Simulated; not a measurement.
# Br6K2Cd, a composed functional: a self-consistent calculation at fixed positions

Program: an electronic-structure code (development build), plane waves with its own PAW datasets. The cell is a known structure type with other elements put in, then strained and with its atoms displaced. It was generated, and needn't be a real material.

## Input

Lengths are in Å, energies in eV and positions fractional. Keys for the starting density, mixing and convergence are left out.

```yaml
crystal:
  lattice:
    - [0.056795, 5.133997, 5.013766]
    - [5.081947, 0.096184, 4.974377]
    - [5.139882, 5.152544, 0.038249]
  atoms:
    - { symbol: Br, position: [0.771962, 0.22466, 0.236968] }
    - { symbol: Br, position: [0.231413, 0.762986, 0.238393] }
    - { symbol: Br, position: [0.243576, 0.763447, 0.766425] }
    - { symbol: Br, position: [0.766976, 0.237461, 0.76952] }
    - { symbol: Br, position: [0.236222, 0.232504, 0.775139] }
    - { symbol: Br, position: [0.770241, 0.758084, 0.242588] }
    - { symbol: K, position: [0.253941, 0.246209, 0.252212] }
    - { symbol: K, position: [0.756586, 0.747568, 0.743945] }
    - { symbol: Cd, position: [0.995673, 0.996541, 0.005068] }
kpoints:
  mp_grid: { grid: [3, 3, 3], shift: [0.5, 0.5, 0.0] }
magnetization:
  spin_polarized: false
scf:
  occupations: { method: fermi_dirac }
  lower_state_search: "off"
hamiltonian:
  pseudopotentials: { kind: paw }
  xc: { exchange: r2scan, correlation: pbe }
basis:
  ecutwfc: 500
```

## Result

- Free energy: -28114.6019 eV per cell, -3123.8447 eV per atom (its zero depends on the PAW datasets)
- Energy extrapolated to zero smearing: -28114.5128 eV per cell
- Valence electrons: 80
- k-points at the start of the run: 14
- Spin: not polarised

Electrons near each atom are the smooth valence density's integral over a sphere (radii in Å: Br 1.40, K 1.40, Cd 1.40). The spheres may overlap, only waves up to 11 Å⁻¹ are summed, and the values aren't ionic charges.

| Atom | Electrons |
|---|---|
| Br 1 | 6.23 |
| Br 2 | 6.19 |
| Br 3 | 6.19 |
| Br 4 | 6.21 |
| Br 5 | 6.19 |
| Br 6 | 6.24 |
| K 7 | 7.80 |
| K 8 | 7.80 |
| Cd 9 | 19.54 |

Long-wave Fourier components of the smooth valence density, as its integral over the cell times exp(-iG·r), in electrons:

| h k l | d, Å | Re | Im |
|---|---|---|---|
| 1 1 1 | 5.904 | 21.6 | 0.19 |
| 0 0 1 | 5.844 | 20.5 | -0.66 |
| 1 0 0 | 5.818 | 21.1 | 0.40 |
| 0 1 0 | 5.757 | 20.7 | 0.46 |
| 1 0 1 | 5.094 | 13.5 | -0.99 |
| 0 1 1 | 5.082 | 13.6 | -1.43 |
| 1 1 0 | 4.974 | 13.4 | 0.84 |
| 1 1 2 | 3.639 | 19.1 | -0.26 |
| 2 1 1 | 3.587 | 19.0 | 0.35 |
| 1 -1 0 | 3.558 | 18.9 | -0.30 |
| 1 0 -1 | 3.556 | 18.9 | 0.59 |
| 1 2 1 | 3.554 | 18.9 | 0.64 |
| 0 1 -1 | 3.532 | 18.8 | 0.42 |
| 2 1 2 | 3.096 | 12.6 | 0.13 |

This state isn't known to be the ground state.
